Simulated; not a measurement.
# Fe5Li, r2SCAN: a self-consistent calculation at fixed positions

Program: an electronic-structure code (development build), plane waves with its own PAW datasets. The cell is a known structure type with other elements put in, at an estimated volume. It was generated, and needn't be a real material.

## Input

Lengths are in Å, energies in eV and positions fractional. Keys for the starting density, mixing and convergence are left out.

```yaml
crystal:
  lattice:
    - [2.39781172, 4.15312863, 0.0]
    - [-2.39781172, 4.15312863, 0.0]
    - [0.0, 0.0, 3.72648788]
  atoms:
    - { symbol: Fe, position: [0.3333, 0.3334, 0.0], spin: 4.0 }
    - { symbol: Fe, position: [0.6666, 0.6667, 0.0], spin: 4.0 }
    - { symbol: Li, position: [0.0, 0.0, 0.0] }
    - { symbol: Fe, position: [0.5, 0.5, 0.5], spin: 4.0 }
    - { symbol: Fe, position: [0.5, 0.0, 0.5], spin: 4.0 }
    - { symbol: Fe, position: [0.0, 0.5, 0.5], spin: 4.0 }
kpoints:
  mp_grid: { grid: [4, 4, 5], shift: [0.0, 0.0, 0.5] }
magnetization:
  spin_polarized: true
scf:
  occupations: { method: fermi_dirac, width: 0.0669 }
hamiltonian:
  pseudopotentials: { kind: paw }
  xc: r2scan
basis:
  ecutwfc: 500
```

## Result

- Free energy: -22631.6230 eV per cell, -3771.9372 eV per atom (its zero depends on the PAW datasets)
- Energy extrapolated to zero smearing: -22631.5785 eV per cell
- Valence electrons: 83
- k-points at the start of the run: 21
- Spin: collinear
- Total spin moment of the cell: about 11.9 μB

Electrons near each atom are the smooth valence density's integral over a sphere (radii in Å: Fe 1.40, Li 1.40). The spheres may overlap, only waves up to 11 Å⁻¹ are summed, and the values aren't ionic charges. The spin moments are the program's own, from other spheres that don't overlap.

| Atom | Electrons | Spin moment, μB |
|---|---|---|
| Fe 1 | 16.17 | 2.37 |
| Fe 2 | 16.17 | 2.37 |
| Li 3 | 2.84 | -0.11 |
| Fe 4 | 16.20 | 2.52 |
| Fe 5 | 16.20 | 2.52 |
| Fe 6 | 16.20 | 2.52 |

Long-wave Fourier components of the smooth valence density, as its integral over the cell times exp(-iG·r), in electrons:

| h k l | d, Å | Re | Im |
|---|---|---|---|
| 1 0 0 | 4.153 | -24.3 | 0.00 |
| 0 1 0 | 4.153 | -24.3 | 0.00 |
| 1 1 0 | 4.153 | -24.3 | 0.00 |
| 0 0 1 | 3.727 | -10.5 | 0.00 |
| 0 1 1 | 2.774 | 1.83 | 0.00 |
| 0 1 -1 | 2.774 | 1.83 | 0.00 |
| 1 0 1 | 2.774 | 1.83 | 0.00 |
| 1 0 -1 | 2.774 | 1.83 | 0.00 |
| 1 1 1 | 2.774 | 1.84 | 0.00 |
| 1 1 -1 | 2.774 | 1.84 | 0.00 |
| 1 -1 0 | 2.398 | 11.6 | 0.01 |
| 1 2 0 | 2.398 | 11.6 | -0.01 |
| 2 1 0 | 2.398 | 11.6 | 0.01 |
| 2 0 0 | 2.077 | 18.9 | -0.01 |

This state isn't known to be the ground state.
